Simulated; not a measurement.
# CoMn, PBE: a self-consistent calculation at fixed positions

Program: an electronic-structure code (development build), plane waves with its own PAW datasets. The cell is a known structure type with other elements put in, at an estimated volume, with no exact symmetry. It was generated, and needn't be a real material.

## Input

Lengths are in Å, energies in eV and positions fractional. Keys for the starting density, mixing and convergence are left out.

```yaml
crystal:
  lattice:
    - [2.77531554, 0.08004152, -0.13158519]
    - [-0.08994223, 2.90342675, -0.0221647]
    - [0.04562193, 0.04267265, 2.83854435]
  atoms:
    - { symbol: Co, position: [0.010278207, 0.001446059, 0.978951184], spin: 1.82, spin_axis: [-0.85259, -0.4094, -0.32479] }
    - { symbol: Mn, position: [0.490387239, 0.516110151, 0.521762806], spin: 2.73, spin_axis: [-0.98555, 0.05784, -0.15922] }
kpoints:
  mp_grid: { grid: [6, 6, 6], shift: [0.5, 0.0, 0.0] }
magnetization:
  noncollinear: true
  spin_orbit: false
scf:
  occupations: { method: gaussian, width: 0.0259 }
hamiltonian:
  pseudopotentials: { kind: paw }
  xc: pbe
basis:
  ecutwfc: 420
```

## Result

The moments were held by a constraint that the input above leaves out: spin_locking {"lock_directions": true}.

- Free energy: -9024.8908 eV per cell, -4512.4454 eV per atom (its zero depends on the PAW datasets)
- Energy extrapolated to zero smearing: -9024.8905 eV per cell
- Valence electrons: 32
- k-points at the start of the run: 108
- Spin: spinor wavefunctions
- Total spin moment of the cell: about (-3.9, -0.3, -0.8) μB

Electrons near each atom are the smooth valence density's integral over a sphere (radii in Å: Co 1.39, Mn 1.40). The spheres may overlap, only waves up to 11 Å⁻¹ are summed, and the values aren't ionic charges. The spin moments are the program's own, under a smooth weight round each atom that overlaps its neighbours', so an atom can show some of a neighbour's spin and they needn't add up to the total.

| Atom | Electrons | Spin moment (x, y, z), μB |
|---|---|---|
| Co 1 | 16.98 | -1.14, -0.49, -0.41 |
| Mn 2 | 14.83 | -2.64, 0.15, -0.43 |

Long-wave Fourier components of the smooth valence density, as its integral over the cell times exp(-iG·r), in electrons:

| h k l | d, Å | Re | Im |
|---|---|---|---|
| 0 1 0 | 2.905 | 2.25 | 0.92 |
| 0 0 1 | 2.838 | 2.18 | 3.00 |
| 1 0 0 | 2.778 | 2.18 | -1.38 |
| 0 1 1 | 2.037 | 17.0 | -0.60 |
| 0 1 -1 | 2.023 | 17.0 | -1.09 |
| 1 0 -1 | 2.017 | 16.8 | -0.41 |
| 1 -1 0 | 2.009 | 16.9 | 0.67 |
| 1 1 0 | 2.006 | 17.0 | -1.01 |
| 1 0 1 | 1.955 | 16.6 | 0.08 |
| 1 -1 -1 | 1.661 | 2.05 | -3.25 |
| 1 1 -1 | 1.652 | 1.78 | -2.18 |
| 1 1 1 | 1.625 | 1.99 | 1.48 |
| 1 -1 1 | 1.619 | 1.89 | 0.45 |
| 0 2 0 | 1.452 | 11.6 | -1.12 |
